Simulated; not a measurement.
# PbVO3, r2SCAN50: a self-consistent calculation at fixed positions

Program: an electronic-structure code (development build), plane waves with its own PAW datasets. The cell is a known structure type with other elements put in, at an estimated volume. It was generated, and needn't be a real material.

## Input

Lengths are in Å, energies in eV and positions fractional. Keys for the starting density, mixing and convergence are left out.

```yaml
crystal:
  lattice:
    - [3.889715, 0.0, 0.0]
    - [0.0, 3.889715, 0.0]
    - [0.0, 0.0, 4.022606]
  atoms:
    - { symbol: Pb, position: [0.0, 0.0, 0.0], spin: 0.0 }
    - { symbol: V, position: [0.5, 0.5, 0.5284], spin: 2.0 }
    - { symbol: O, position: [0.5, 0.5, 0.084], spin: 0.0 }
    - { symbol: O, position: [0.5, 0.0, 0.582], spin: 0.0 }
    - { symbol: O, position: [0.0, 0.5, 0.582], spin: 0.0 }
kpoints:
  mp_grid: { grid: [5, 5, 5], shift: [0, 0, 0] }
magnetization:
  spin_polarized: true
scf:
  occupations: { method: fermi_dirac }
hamiltonian:
  pseudopotentials: { kind: paw }
  xc: r2scan50
basis:
  ecutwfc: 500
```

## Result

- Free energy: -16535.0612 eV per cell, -3307.0122 eV per atom (its zero depends on the PAW datasets)
- Energy extrapolated to zero smearing: -16535.0612 eV per cell
- Valence electrons: 45
- k-points at the start of the run: 18
- Spin: collinear
- Total spin moment of the cell: about 1.0 μB

Electrons near each atom are the smooth valence density's integral over a sphere (radii in Å: Pb 1.40, V 1.40, O 0.95). The spheres may overlap, only waves up to 11 Å⁻¹ are summed, and the values aren't ionic charges. The spin moments are the program's own, from other spheres that don't overlap.

| Atom | Electrons | Spin moment, μB |
|---|---|---|
| Pb 1 | 11.76 | 0.00 |
| V 2 | 13.05 | 0.80 |
| O 3 | 5.77 | -0.07 |
| O 4 | 5.80 | 0.02 |
| O 5 | 5.80 | 0.02 |

Long-wave Fourier components of the smooth valence density, as its integral over the cell times exp(-iG·r), in electrons:

| h k l | d, Å | Re | Im |
|---|---|---|---|
| 0 0 1 | 4.023 | -4.63 | 4.14 |
| 0 1 0 | 3.890 | -5.23 | 0.00 |
| 1 0 0 | 3.890 | -5.23 | 0.00 |
| 0 1 1 | 2.796 | 10.7 | 0.83 |
| 0 1 -1 | 2.796 | 10.7 | -0.83 |
| 1 0 1 | 2.796 | 10.7 | 0.83 |
| 1 0 -1 | 2.796 | 10.7 | -0.83 |
| 1 1 0 | 2.750 | 9.97 | 0.00 |
| 1 -1 0 | 2.750 | 9.97 | 0.00 |
| 1 1 1 | 2.271 | 8.39 | -4.30 |
| 1 1 -1 | 2.271 | 8.39 | 4.30 |
| 1 -1 1 | 2.271 | 8.39 | -4.30 |
| 1 -1 -1 | 2.271 | 8.39 | 4.30 |
| 0 0 2 | 2.011 | 14.4 | -10.1 |

This state isn't known to be the ground state. A hybrid can settle in a wrong state on a partly filled d or f shell, so these values are doubtful.
